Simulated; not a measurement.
# Si4Hf4, r2SCAN: a self-consistent calculation at fixed positions

Program: an electronic-structure code (development build), plane waves with its own PAW datasets. The cell is strained, with displaced atoms. It was generated, and needn't be a real material.

## Input

Lengths are in Å, energies in eV and positions fractional. Keys for the starting density, mixing and convergence are left out.

```yaml
crystal:
  lattice:
    - [6.894315, 0.027595, -0.092197]
    - [0.015109, 3.913857, -0.028966]
    - [-0.069901, -0.040108, 5.334805]
  atoms:
    - { symbol: Si, position: [0.042553, 0.259815, 0.602939] }
    - { symbol: Si, position: [0.468911, 0.77877, 0.130247] }
    - { symbol: Si, position: [0.54262, 0.25852, 0.862822] }
    - { symbol: Si, position: [0.965688, 0.753078, 0.32464] }
    - { symbol: Hf, position: [0.168725, 0.252109, 0.122954] }
    - { symbol: Hf, position: [0.315559, 0.720121, 0.623582] }
    - { symbol: Hf, position: [0.697651, 0.243751, 0.389058] }
    - { symbol: Hf, position: [0.823166, 0.762402, 0.885787] }
kpoints:
  mp_grid: { grid: [3, 5, 4], shift: [0.0, 0.0, 0.0] }
magnetization:
  spin_polarized: false
scf:
  occupations: { method: tetrahedron }
  lower_state_search: "off"
hamiltonian:
  pseudopotentials: { kind: paw }
  xc: r2scan
basis:
  ecutwfc: 500
```

## Result

- Free energy: -65494.2558 eV per cell, -8186.7820 eV per atom (its zero depends on the PAW datasets)
- Valence electrons: 120
- k-points at the start of the run: 31
- Spin: not polarised

Electrons near each atom are the smooth valence density's integral over a sphere (radii in Å: Si 1.40, Hf 1.40). The spheres may overlap, only waves up to 11 Å⁻¹ are summed, and the values aren't ionic charges.

| Atom | Electrons |
|---|---|
| Si 1 | 3.75 |
| Si 2 | 3.60 |
| Si 3 | 3.65 |
| Si 4 | 3.84 |
| Hf 5 | 24.02 |
| Hf 6 | 23.98 |
| Hf 7 | 24.03 |
| Hf 8 | 24.03 |

Long-wave Fourier components of the smooth valence density, as its integral over the cell times exp(-iG·r), in electrons:

| h k l | d, Å | Re | Im |
|---|---|---|---|
| 1 0 0 | 6.892 | 4.99 | 1.36 |
| 0 0 1 | 5.333 | -0.02 | -0.30 |
| 1 0 -1 | 4.273 | 19.0 | 3.15 |
| 1 0 1 | 4.165 | 21.1 | -3.33 |
| 0 1 0 | 3.913 | -1.51 | -0.43 |
| 2 0 0 | 3.446 | -43.7 | 0.87 |
| 1 1 0 | 3.414 | 2.91 | 3.26 |
| 1 -1 0 | 3.392 | -0.02 | 7.61 |
| 0 1 -1 | 3.178 | 47.5 | 4.42 |
| 0 1 1 | 3.133 | -41.4 | 0.31 |
| 2 0 -1 | 2.930 | 37.7 | -0.61 |
| 1 1 -1 | 2.910 | -40.3 | -3.46 |
| 1 -1 -1 | 2.862 | 43.6 | -2.93 |
| 1 -1 1 | 2.862 | 44.0 | -1.42 |

This state isn't known to be the ground state.
